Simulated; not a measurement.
# Rb2O10Am2C2, PBE: a self-consistent calculation at fixed positions

Program: an electronic-structure code (development build), plane waves with its own PAW datasets. The cell matches entry 1527345 of the Crystallography Open Database, at 1.016 times its volume per atom.

## Input

Lengths are in Å, energies in eV and positions fractional. Keys for the starting density, mixing and convergence are left out.

```yaml
crystal:
  lattice:
    - [2.573506, 4.457443, 0.0]
    - [-2.573506, 4.457443, 0.0]
    - [0.0, 0.0, 10.515185]
  atoms:
    - { symbol: Rb, position: [0.0, 0.0, 0.0] }
    - { symbol: Rb, position: [0.0, 0.0, 0.5] }
    - { symbol: O, position: [0.3333, 0.3334, 0.435] }
    - { symbol: O, position: [0.6666, 0.6667, 0.935] }
    - { symbol: O, position: [0.3333, 0.3334, 0.065] }
    - { symbol: O, position: [0.6667, 0.6667, 0.565] }
    - { symbol: Am, position: [0.3333, 0.3334, 0.25] }
    - { symbol: Am, position: [0.6666, 0.6667, 0.75] }
    - { symbol: O, position: [0.811, 0.811, 0.25] }
    - { symbol: O, position: [0.189, 0.622, 0.75] }
    - { symbol: O, position: [0.378, 0.811, 0.25] }
    - { symbol: O, position: [0.189, 0.189, 0.75] }
    - { symbol: O, position: [0.811, 0.378, 0.25] }
    - { symbol: O, position: [0.622, 0.189, 0.75] }
    - { symbol: C, position: [0.6667, 0.6666, 0.25] }
    - { symbol: C, position: [0.3334, 0.3333, 0.75] }
kpoints:
  mp_grid: { grid: [4, 4, 2], shift: [0.0, 0.0, 0.5] }
magnetization:
  spin_polarized: false
scf:
  occupations: { method: fermi_dirac }
  lower_state_search: "off"
hamiltonian:
  pseudopotentials: { kind: paw }
  xc: pbe
basis:
  ecutwfc: 420
```

## Result

- Free energy: -43944.5447 eV per cell, -2746.5340 eV per atom (its zero depends on the PAW datasets)
- Energy extrapolated to zero smearing: -43944.1242 eV per cell
- Valence electrons: 120
- k-points at the start of the run: 16
- Spin: not polarised

Electrons near each atom are the smooth valence density's integral over a sphere (radii in Å: Rb 1.40, O 0.95, Am 1.40, C 1.06). The spheres may overlap, only waves up to 11 Å⁻¹ are summed, and the values aren't ionic charges.

| Atom | Electrons |
|---|---|
| Rb 1 | 7.47 |
| Rb 2 | 7.47 |
| O 3 | 5.59 |
| O 4 | 5.59 |
| O 5 | 5.59 |
| O 6 | 5.59 |
| Am 7 | 14.81 |
| Am 8 | 14.80 |
| O 9 | 5.95 |
| O 10 | 5.94 |
| O 11 | 5.95 |
| O 12 | 5.95 |
| O 13 | 5.95 |
| O 14 | 5.95 |
| C 15 | 6.00 |
| C 16 | 6.00 |

Long-wave Fourier components of the smooth valence density, as the integral over the cell of the density times exp(-iG·r), in electrons:

| h k l | d, Å | Re | Im |
|---|---|---|---|
| 0 0 2 | 5.258 | -36.6 | 0.00 |
| 0 1 0 | 4.457 | -12.9 | 0.01 |
| 1 0 0 | 4.457 | -12.9 | 0.00 |
| 1 1 0 | 4.457 | -12.9 | 0.00 |
| 0 1 1 | 4.104 | -10.1 | 0.01 |
| 0 1 -1 | 4.104 | 10.1 | -0.01 |
| 1 0 1 | 4.104 | -10.2 | -0.01 |
| 1 0 -1 | 4.104 | 10.1 | 0.01 |
| 1 1 1 | 4.104 | 10.2 | 0.00 |
| 1 1 -1 | 4.104 | -10.2 | 0.00 |
| 0 1 2 | 3.400 | 14.8 | 0.00 |
| 0 1 -2 | 3.400 | 14.8 | 0.00 |
| 1 0 2 | 3.400 | 14.8 | 0.00 |
| 1 0 -2 | 3.400 | 14.8 | 0.00 |

This state isn't known to be the ground state.
